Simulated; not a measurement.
# TlPd3, r2SCANh: a self-consistent calculation at fixed positions

Program: an electronic-structure code (development build), plane waves with its own PAW datasets. The cell is a known structure type with other elements put in, at an estimated volume. It was generated, and needn't be a real material.

## Input

Lengths are in Å, energies in eV and positions fractional. Keys for the starting density, mixing and convergence are left out.

```yaml
crystal:
  lattice:
    - [4.05214, 0.0, 0.0]
    - [0.0, 4.05214, 0.0]
    - [0.0, 0.0, 4.05214]
  atoms:
    - { symbol: Tl, position: [0.0, 0.0, 0.0], spin: 0.0 }
    - { symbol: Pd, position: [0.0, 0.5, 0.5], spin: 1.0 }
    - { symbol: Pd, position: [0.5, 0.0, 0.5], spin: 1.0 }
    - { symbol: Pd, position: [0.5, 0.5, 0.0], spin: -1.0 }
kpoints:
  mp_grid: { grid: [3, 3, 3], shift: [0, 0, 0] }
magnetization:
  spin_polarized: true
scf:
  occupations: { method: fermi_dirac }
hamiltonian:
  pseudopotentials: { kind: paw }
  xc: r2scanh
basis:
  ecutwfc: 500
```

## Result

The hybrid ran on the mesh above. Its free energy and density were then corrected to a 5×5×5 mesh, by adding the change that an r2SCAN run showed between the two meshes.

- Free energy: -32414.3579 eV per cell, -8103.5895 eV per atom (its zero depends on the PAW datasets)
- Valence electrons: 67
- k-points at the start of the run: 6
- Spin: collinear
- Total spin moment of the cell: about -0.2 μB

Electrons near each atom are the smooth valence density's integral over a sphere (radii in Å: Tl 1.40, Pd 1.40). The spheres may overlap, only waves up to 11 Å⁻¹ are summed, and the values aren't ionic charges. The spin moments are the program's own, from other spheres that don't overlap.

| Atom | Electrons | Spin moment, μB |
|---|---|---|
| Tl 1 | 11.45 | 0.00 |
| Pd 2 | 17.34 | -0.10 |
| Pd 3 | 17.34 | -0.10 |
| Pd 4 | 17.34 | -0.10 |

Long-wave Fourier components of the smooth valence density, as its integral over the cell times exp(-iG·r), in electrons:

| h k l | d, Å | Re | Im |
|---|---|---|---|
| 0 0 1 | 4.052 | -5.16 | 0.00 |
| 0 1 0 | 4.052 | -5.16 | 0.00 |
| 1 0 0 | 4.052 | -5.16 | 0.00 |
| 0 1 1 | 2.865 | -4.69 | 0.00 |
| 0 1 -1 | 2.865 | -4.69 | 0.00 |
| 1 0 1 | 2.865 | -4.69 | 0.00 |
| 1 0 -1 | 2.865 | -4.69 | 0.00 |
| 1 1 0 | 2.865 | -4.69 | 0.00 |
| 1 -1 0 | 2.865 | -4.69 | 0.00 |
| 1 1 1 | 2.340 | 32.5 | 0.00 |
| 1 1 -1 | 2.340 | 32.5 | 0.00 |
| 1 -1 1 | 2.340 | 32.5 | 0.00 |
| 1 -1 -1 | 2.340 | 32.5 | 0.00 |
| 0 0 2 | 2.026 | 26.7 | 0.00 |

This state isn't known to be the ground state.
